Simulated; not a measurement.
# N2Cu4, PBE: a self-consistent calculation at fixed positions

Program: an electronic-structure code (development build), plane waves with its own PAW datasets. The cell is a known structure type with other elements put in, at an estimated volume. It was generated, and needn't be a real material.

## Input

Lengths are in Å, energies in eV and positions fractional. Keys for the starting density, mixing and convergence are left out.

```yaml
crystal:
  lattice:
    - [0.0, 3.96991449, 3.96991449]
    - [3.96991449, 0.0, 3.96991449]
    - [3.96991449, 3.96991449, 0.0]
  atoms:
    - { symbol: "N", position: [0.0, 0.0, 0.0] }
    - { symbol: "N", position: [0.25, 0.25, 0.25] }
    - { symbol: Cu, position: [0.125, 0.125, 0.125] }
    - { symbol: Cu, position: [0.625, 0.125, 0.125] }
    - { symbol: Cu, position: [0.125, 0.125, 0.625] }
    - { symbol: Cu, position: [0.125, 0.625, 0.125] }
kpoints:
  mp_grid: { grid: [4, 4, 4], shift: [0.0, 0.0, 0.0] }
magnetization:
  spin_polarized: false
scf:
  occupations: { method: fermi_dirac, width: 0.0694 }
  lower_state_search: "off"
hamiltonian:
  pseudopotentials: { kind: paw }
  xc: pbe
basis:
  ecutwfc: 420
```

## Result

- Free energy: -27264.0364 eV per cell, -4544.0061 eV per atom (its zero depends on the PAW datasets)
- Energy extrapolated to zero smearing: -27263.9756 eV per cell
- Valence electrons: 86
- k-points at the start of the run: 8
- Spin: not polarised

Electrons near each atom are the smooth valence density's integral over a sphere (radii in Å: N 1.02, Cu 1.40). The spheres may overlap, only waves up to 11 Å⁻¹ are summed, and the values aren't ionic charges.

| Atom | Electrons |
|---|---|
| N 1 | 5.48 |
| N 2 | 5.48 |
| Cu 3 | 19.51 |
| Cu 4 | 19.51 |
| Cu 5 | 19.51 |
| Cu 6 | 19.51 |

Long-wave Fourier components of the smooth valence density, as its integral over the cell times exp(-iG·r), in electrons:

| h k l | d, Å | Re | Im |
|---|---|---|---|
| 0 0 1 | 4.584 | 27.9 | -27.9 |
| 0 1 0 | 4.584 | 27.9 | -27.9 |
| 1 0 0 | 4.584 | 27.9 | -27.9 |
| 1 1 1 | 4.584 | 27.9 | 27.9 |
| 0 1 -1 | 2.807 | 6.48 | 0.00 |
| 1 0 -1 | 2.807 | 6.48 | 0.00 |
| 1 1 2 | 2.807 | 6.48 | 0.00 |
| 1 2 1 | 2.807 | 6.48 | 0.00 |
| 1 -1 0 | 2.807 | 6.48 | 0.00 |
| 2 1 1 | 2.807 | 6.48 | 0.00 |
| 0 1 2 | 2.394 | -15.5 | -15.5 |
| 0 2 1 | 2.394 | -15.5 | -15.5 |
| 1 0 2 | 2.394 | -15.5 | -15.5 |
| 1 1 -1 | 2.394 | -15.5 | 15.5 |

This state isn't known to be the ground state.
